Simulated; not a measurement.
# B, PBE: a self-consistent calculation at fixed positions

Program: an electronic-structure code (development build), plane waves with its own PAW datasets. The system is an isolated atom, molecule or cluster in a periodic box.

## Input

Lengths are in Å, energies in eV and positions fractional. Keys for the starting density, mixing and convergence are left out.

```yaml
crystal:
  lattice:
    - [8.847495, 0.0, 0.0]
    - [0.0, 8.847495, 0.0]
    - [0.0, 0.0, 8.847495]
  atoms:
    - { symbol: B, position: [0.5, 0.5, 0.5], spin: 1.0 }
kpoints:
  mp_grid: { grid: [1, 1, 1], shift: [0.0, 0.0, 0.0] }
magnetization:
  spin_polarized: true
scf:
  occupations: { method: fermi_dirac }
hamiltonian:
  pseudopotentials: { kind: paw }
  xc: pbe
basis:
  ecutwfc: 420
```

## Result

- Free energy: -149.6873 eV per cell, -149.6873 eV per atom (its zero depends on the PAW datasets)
- Energy extrapolated to zero smearing: -149.6402 eV per cell
- Valence electrons: 3
- k-points at the start of the run: 1 (the crystal's symmetry wasn't imposed)
- Spin: collinear
- Total spin moment of the cell: about 1.0 μB

Electrons near each atom are the smooth valence density's integral over a sphere (radii in Å: B 1.15). The spheres may overlap, only waves up to 11 Å⁻¹ are summed, and the values aren't ionic charges. The spin moments are the program's own, from other spheres that don't overlap.

| Atom | Electrons | Spin moment, μB |
|---|---|---|
| B 1 | 1.89 | 1.00 |

Long-wave Fourier components of the smooth valence density, as its integral over the cell times exp(-iG·r), in electrons:

| h k l | d, Å | Re | Im |
|---|---|---|---|
| 0 0 1 | 8.848 | -2.66 | 0.00 |
| 0 1 0 | 8.848 | -2.66 | 0.00 |
| 1 0 0 | 8.848 | -2.66 | 0.00 |
| 0 1 1 | 6.256 | 2.30 | 0.00 |
| 0 1 -1 | 6.256 | 2.43 | 0.00 |
| 1 0 1 | 6.256 | 2.29 | 0.00 |
| 1 0 -1 | 6.256 | 2.43 | 0.00 |
| 1 1 0 | 6.256 | 2.30 | 0.00 |
| 1 -1 0 | 6.256 | 2.43 | 0.00 |
| 1 1 1 | 5.108 | -1.94 | 0.00 |
| 1 1 -1 | 5.108 | -2.18 | 0.00 |
| 1 -1 1 | 5.108 | -2.17 | 0.00 |
| 1 -1 -1 | 5.108 | -2.17 | 0.00 |
| 0 0 2 | 4.424 | 1.88 | 0.00 |

This state isn't known to be the ground state.
